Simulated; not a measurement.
# Nb2Co2F8, PBE +U: a self-consistent calculation at fixed positions

Program: an electronic-structure code (development build), plane waves with its own PAW datasets. The cell is a known structure type with other elements put in, then strained and with its atoms displaced. It was generated, and needn't be a real material.

## Input

Lengths are in Å, energies in eV and positions fractional. Keys for the starting density, mixing and convergence are left out.

```yaml
crystal:
  lattice:
    - [3.876635, 0.059931, 0.016742]
    - [1.834172, -6.925742, -0.221496]
    - [-0.023286, -0.183978, -5.402312]
  atoms:
    - { symbol: Nb, position: [0.165127, 0.701743, 0.021056] }
    - { symbol: Nb, position: [0.802026, 0.310263, 0.541152] }
    - { symbol: Co, position: [0.59736, 0.83304, 0.479985] }
    - { symbol: Co, position: [0.434778, 0.170605, 0.014364] }
    - { symbol: F, position: [0.321461, 0.413304, 0.795306] }
    - { symbol: F, position: [0.683996, 0.616768, 0.291474] }
    - { symbol: F, position: [0.321359, 0.333767, 0.276068] }
    - { symbol: F, position: [0.665303, 0.684373, 0.766621] }
    - { symbol: F, position: [0.540922, 0.922912, 0.187227] }
    - { symbol: F, position: [0.417083, 0.047953, 0.650624] }
    - { symbol: F, position: [0.91379, 0.172072, 0.977942] }
    - { symbol: F, position: [0.056633, 0.854904, 0.480099] }
kpoints:
  mp_grid: { grid: [5, 3, 4], shift: [0.0, 0.5, 0.0] }
magnetization:
  spin_polarized: true
scf:
  occupations: { method: fermi_dirac }
hamiltonian:
  pseudopotentials: { kind: paw }
  xc: pbe
  hubbard:
    projectors: all-electron-ortho-atomic
    sites:
      - { species: Co, l: d, u_eff: 6.4 }
      - { species: Nb, l: d, u_eff: 2.96 }
basis:
  ecutwfc: 420
```

## Result

- Free energy: -25812.9408 eV per cell, -2151.0784 eV per atom (its zero depends on the PAW datasets)
- Energy extrapolated to zero smearing: -25812.9408 eV per cell
- Valence electrons: 116
- k-points at the start of the run: 31
- Spin: collinear
- Total spin moment of the cell: about 0.0 μB

Electrons near each atom are the smooth valence density's integral over a sphere (radii in Å: Nb 1.40, Co 1.39, F 0.96). The spheres may overlap, only waves up to 11 Å⁻¹ are summed, and the values aren't ionic charges. The spin moments are the program's own, from other spheres that don't overlap.

| Atom | Electrons | Spin moment, μB |
|---|---|---|
| Nb 1 | 10.89 | 1.83 |
| Nb 2 | 10.92 | -1.76 |
| Co 3 | 18.67 | -2.35 |
| Co 4 | 17.05 | 2.52 |
| F 5 | 6.74 | 0.02 |
| F 6 | 6.77 | -0.03 |
| F 7 | 6.75 | 0.04 |
| F 8 | 6.79 | -0.04 |
| F 9 | 6.93 | 0.01 |
| F 10 | 6.77 | -0.04 |
| F 11 | 6.78 | 0.04 |
| F 12 | 6.80 | -0.06 |

Long-wave Fourier components of the smooth valence density, as its integral over the cell times exp(-iG·r), in electrons:

| h k l | d, Å | Re | Im |
|---|---|---|---|
| 0 1 0 | 6.941 | 10.8 | 2.05 |
| 0 0 1 | 5.393 | -1.36 | -2.58 |
| 0 1 1 | 4.404 | 3.33 | -19.1 |
| 0 1 -1 | 4.127 | -7.32 | -14.5 |
| 1 0 0 | 3.762 | -27.8 | 2.52 |
| 1 1 0 | 3.704 | -22.0 | 1.15 |
| 0 2 0 | 3.471 | -25.9 | 3.78 |
| 1 0 -1 | 3.122 | -0.47 | -22.1 |
| 1 1 1 | 3.069 | 3.63 | 23.3 |
| 1 0 1 | 3.050 | 1.22 | -16.0 |
| 1 1 -1 | 3.038 | 1.47 | 13.7 |
| 1 -1 0 | 3.016 | 0.55 | -0.25 |
| 0 2 1 | 3.012 | 1.68 | -31.9 |
| 1 2 0 | 2.928 | -1.57 | -6.07 |

This state isn't known to be the ground state.
